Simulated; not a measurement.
# Ca7N2Tl3, a composed functional: a self-consistent calculation at fixed positions

Program: an electronic-structure code (development build), plane waves with its own PAW datasets. The cell is a slab in vacuum. It was generated, and needn't be a real material.

## Input

Lengths are in Å, energies in eV and positions fractional. Keys for the starting density, mixing and convergence are left out.

```yaml
crystal:
  lattice:
    - [4.983631, 0.0, 0.0]
    - [-1.028658, -12.745572, 0.0]
    - [0.0, 0.0, 16.303951]
  atoms:
    - { symbol: Ca, position: [0.023892, 0.03925, 0.147427] }
    - { symbol: "N", position: [0.967224, 0.810736, 0.157806] }
    - { symbol: "N", position: [0.988094, 0.232216, 0.110285] }
    - { symbol: Ca, position: [0.015428, 0.262352, 0.281289] }
    - { symbol: Ca, position: [0.030302, 0.806867, 0.013236] }
    - { symbol: Ca, position: [0.013491, 0.64531, 0.193965] }
    - { symbol: Ca, position: [0.086332, 0.440823, 0.089363] }
    - { symbol: Tl, position: [0.503641, 0.456732, 0.21307] }
    - { symbol: Tl, position: [0.463085, 0.591168, 0.050335] }
    - { symbol: Tl, position: [0.523384, 0.037984, 0.281651] }
    - { symbol: Ca, position: [0.504057, 0.834068, 0.157648] }
    - { symbol: Ca, position: [0.50414, 0.216449, 0.091464] }
kpoints:
  mp_grid: { grid: [4, 2, 1], shift: [0.0, 0.0, 0.0] }
magnetization:
  spin_polarized: false
scf:
  occupations: { method: fermi_dirac, width: 0.0962 }
  lower_state_search: "off"
hamiltonian:
  pseudopotentials: { kind: paw }
  xc: { exchange: { slater: 0.16, rpbe: 0.84 }, correlation: lyp }
basis:
  ecutwfc: 420
```

## Result

- Free energy: -47581.0358 eV per cell, -3965.0863 eV per atom (its zero depends on the PAW datasets)
- Energy extrapolated to zero smearing: -47580.9015 eV per cell
- Valence electrons: 119
- k-points at the start of the run: 6
- Spin: not polarised

Electrons near each atom are the smooth valence density's integral over a sphere (radii in Å: Ca 1.40, N 1.02, Tl 1.40). The spheres may overlap, only waves up to 11 Å⁻¹ are summed, and the values aren't ionic charges.

| Atom | Electrons |
|---|---|
| Ca 1 | 8.42 |
| N 2 | 4.67 |
| N 3 | 4.55 |
| Ca 4 | 8.29 |
| Ca 5 | 8.42 |
| Ca 6 | 8.55 |
| Ca 7 | 8.55 |
| Tl 8 | 11.34 |
| Tl 9 | 11.37 |
| Tl 10 | 11.25 |
| Ca 11 | 8.49 |
| Ca 12 | 8.41 |

Long-wave Fourier components of the smooth valence density, as its integral over the cell times exp(-iG·r), in electrons:

| h k l | d, Å | Re | Im |
|---|---|---|---|
| 0 0 1 | 16.304 | 57.7 | -82.0 |
| 0 1 0 | 12.746 | -4.06 | 0.24 |
| 0 1 1 | 10.041 | -16.3 | 9.62 |
| 0 1 -1 | 10.041 | -3.25 | 11.1 |
| 0 0 2 | 8.152 | -17.8 | -54.2 |
| 0 1 2 | 6.867 | -1.88 | 20.0 |
| 0 1 -2 | 6.867 | -14.0 | 2.20 |
| 0 2 0 | 6.373 | 1.19 | -3.14 |
| 0 2 1 | 5.936 | -7.44 | -5.84 |
| 0 2 -1 | 5.936 | -3.34 | 4.88 |
| 0 0 3 | 5.435 | -14.2 | -8.27 |
| 0 2 2 | 5.021 | -9.58 | 1.70 |
| 0 2 -2 | 5.021 | -11.1 | -3.21 |
| 0 1 3 | 4.999 | 1.96 | 1.30 |

This state isn't known to be the ground state.
